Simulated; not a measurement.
# B7Cd2P2, PBE: a self-consistent calculation at fixed positions

Program: an electronic-structure code (development build), plane waves with its own PAW datasets. The cell is disordered. It was generated, and needn't be a real material.

## Input

Lengths are in Å, energies in eV and positions fractional. Keys for the starting density, mixing and convergence are left out.

```yaml
crystal:
  lattice:
    - [5.188951, -0.090941, -0.689495]
    - [0.612934, 5.124689, -1.420357]
    - [-0.179827, -0.284221, 5.100127]
  atoms:
    - { symbol: B, position: [0.4585, 0.215393, 0.799861] }
    - { symbol: B, position: [0.070562, 0.263901, 0.833828] }
    - { symbol: B, position: [0.736196, 0.2124, 0.5518] }
    - { symbol: B, position: [0.555703, 0.485884, 0.356357] }
    - { symbol: B, position: [0.092978, 0.944546, 0.474318] }
    - { symbol: Cd, position: [0.713842, 0.603744, 0.98278] }
    - { symbol: Cd, position: [0.101716, 0.440147, 0.411435] }
    - { symbol: P, position: [0.019117, 0.97186, 0.040601] }
    - { symbol: P, position: [0.460381, 0.069688, 0.16377] }
    - { symbol: B, position: [0.644681, 0.861872, 0.591711] }
    - { symbol: B, position: [0.259369, 0.599386, 0.063504] }
kpoints:
  mp_grid: { grid: [4, 4, 4], shift: [0.5, 0.5, 0.0] }
magnetization:
  spin_polarized: false
scf:
  occupations: { method: fermi_dirac }
  lower_state_search: "off"
hamiltonian:
  pseudopotentials: { kind: paw }
  xc: pbe
basis:
  ecutwfc: 420
```

## Result

- Free energy: -19097.9498 eV per cell, -1736.1773 eV per atom (its zero depends on the PAW datasets)
- Energy extrapolated to zero smearing: -19097.8923 eV per cell
- Valence electrons: 71
- k-points at the start of the run: 32
- Spin: not polarised

Electrons near each atom are the smooth valence density's integral over a sphere (radii in Å: B 1.15, Cd 1.40, P 1.39). The spheres may overlap, only waves up to 11 Å⁻¹ are summed, and the values aren't ionic charges.

| Atom | Electrons |
|---|---|
| B 1 | 2.57 |
| B 2 | 2.70 |
| B 3 | 2.66 |
| B 4 | 2.59 |
| B 5 | 2.39 |
| Cd 6 | 18.96 |
| Cd 7 | 18.86 |
| P 8 | 4.69 |
| P 9 | 4.68 |
| B 10 | 2.38 |
| B 11 | 2.50 |

Long-wave Fourier components of the smooth valence density, as its integral over the cell times exp(-iG·r), in electrons:

| h k l | d, Å | Re | Im |
|---|---|---|---|
| 1 0 0 | 5.145 | 7.89 | 4.96 |
| 0 1 0 | 5.050 | -22.6 | 0.27 |
| 0 0 1 | 4.797 | 3.75 | -7.81 |
| 0 1 -1 | 4.177 | 2.02 | 7.47 |
| 1 1 0 | 3.766 | -18.2 | -8.17 |
| 1 0 -1 | 3.763 | -4.19 | 22.6 |
| 1 1 -1 | 3.580 | 1.07 | -19.9 |
| 1 -1 0 | 3.461 | 4.90 | 2.10 |
| 1 0 1 | 3.300 | -18.3 | 11.8 |
| 0 1 1 | 3.043 | -1.32 | 17.6 |
| 1 -1 1 | 2.986 | 21.4 | -12.9 |
| 1 -1 -1 | 2.657 | 9.86 | -20.7 |
| 0 2 -1 | 2.586 | -8.32 | -12.2 |
| 1 1 1 | 2.583 | 6.90 | -8.68 |

This state isn't known to be the ground state.
